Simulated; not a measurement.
# Ag2Al2S4, a composed functional: a self-consistent calculation at fixed positions

Program: an electronic-structure code (development build), plane waves with its own PAW datasets. The cell matches entry 1509153 of the Crystallography Open Database, at 0.974 times its volume per atom.

## Input

Lengths are in Å, energies in eV and positions fractional. Keys for the starting density, mixing and convergence are left out.

```yaml
crystal:
  lattice:
    - [0.0, 5.645368, 0.0]
    - [5.645368, 0.0, 0.0]
    - [2.822684, 2.822684, -5.085292]
  atoms:
    - { symbol: Ag, position: [0.0, 0.0, 0.0] }
    - { symbol: Ag, position: [0.75, 0.25, 0.5] }
    - { symbol: Al, position: [0.5, 0.5, 0.0] }
    - { symbol: Al, position: [0.25, 0.75, 0.5] }
    - { symbol: S, position: [0.375, 0.425, 0.75] }
    - { symbol: S, position: [0.575, 0.125, 0.25] }
    - { symbol: S, position: [0.875, 0.825, 0.75] }
    - { symbol: S, position: [0.175, 0.625, 0.25] }
kpoints:
  mp_grid: { grid: [4, 4, 4], shift: [0.0, 0.0, 0.0] }
magnetization:
  spin_polarized: false
scf:
  occupations: { method: tetrahedron }
  lower_state_search: "off"
hamiltonian:
  pseudopotentials: { kind: paw }
  xc:
    exchange: { pbe: { weight: 1.0, kappa: 0.734, mu: 0.1273 } }
    correlation: pbesol
basis:
  ecutwfc: 420
```

## Result

- Free energy: -19647.6568 eV per cell, -2455.9571 eV per atom (its zero depends on the PAW datasets)
- Valence electrons: 68
- k-points at the start of the run: 13
- Spin: not polarised

Electrons near each atom are the smooth valence density's integral over a sphere (radii in Å: Ag 1.40, Al 1.40, S 1.32). The spheres may overlap, only waves up to 11 Å⁻¹ are summed, and the values aren't ionic charges.

| Atom | Electrons |
|---|---|
| Ag 1 | 18.07 |
| Ag 2 | 18.07 |
| Al 3 | 2.70 |
| Al 4 | 2.70 |
| S 5 | 5.53 |
| S 6 | 5.53 |
| S 7 | 5.53 |
| S 8 | 5.53 |

Long-wave Fourier components of the smooth valence density, as its integral over the cell times exp(-iG·r), in electrons:

| h k l | d, Å | Re | Im |
|---|---|---|---|
| 0 1 0 | 4.936 | 12.6 | -12.6 |
| 1 0 0 | 4.936 | 12.6 | 12.6 |
| 0 1 1 | 4.936 | 12.6 | 12.6 |
| 1 0 1 | 4.936 | 12.6 | -12.6 |
| 1 1 0 | 3.140 | 27.1 | 10.8 |
| 1 1 2 | 3.140 | 27.1 | -10.8 |
| 1 -1 1 | 3.140 | 27.1 | 10.8 |
| 1 -1 -1 | 3.140 | 27.1 | -10.8 |
| 0 1 2 | 2.906 | 13.1 | -13.1 |
| 0 1 -1 | 2.906 | 13.1 | 13.1 |
| 1 0 2 | 2.906 | 13.1 | 13.1 |
| 1 0 -1 | 2.906 | 13.1 | -13.1 |
| 0 2 1 | 2.823 | 16.4 | 0.00 |
| 2 0 1 | 2.823 | 16.4 | 0.00 |

This state isn't known to be the ground state.
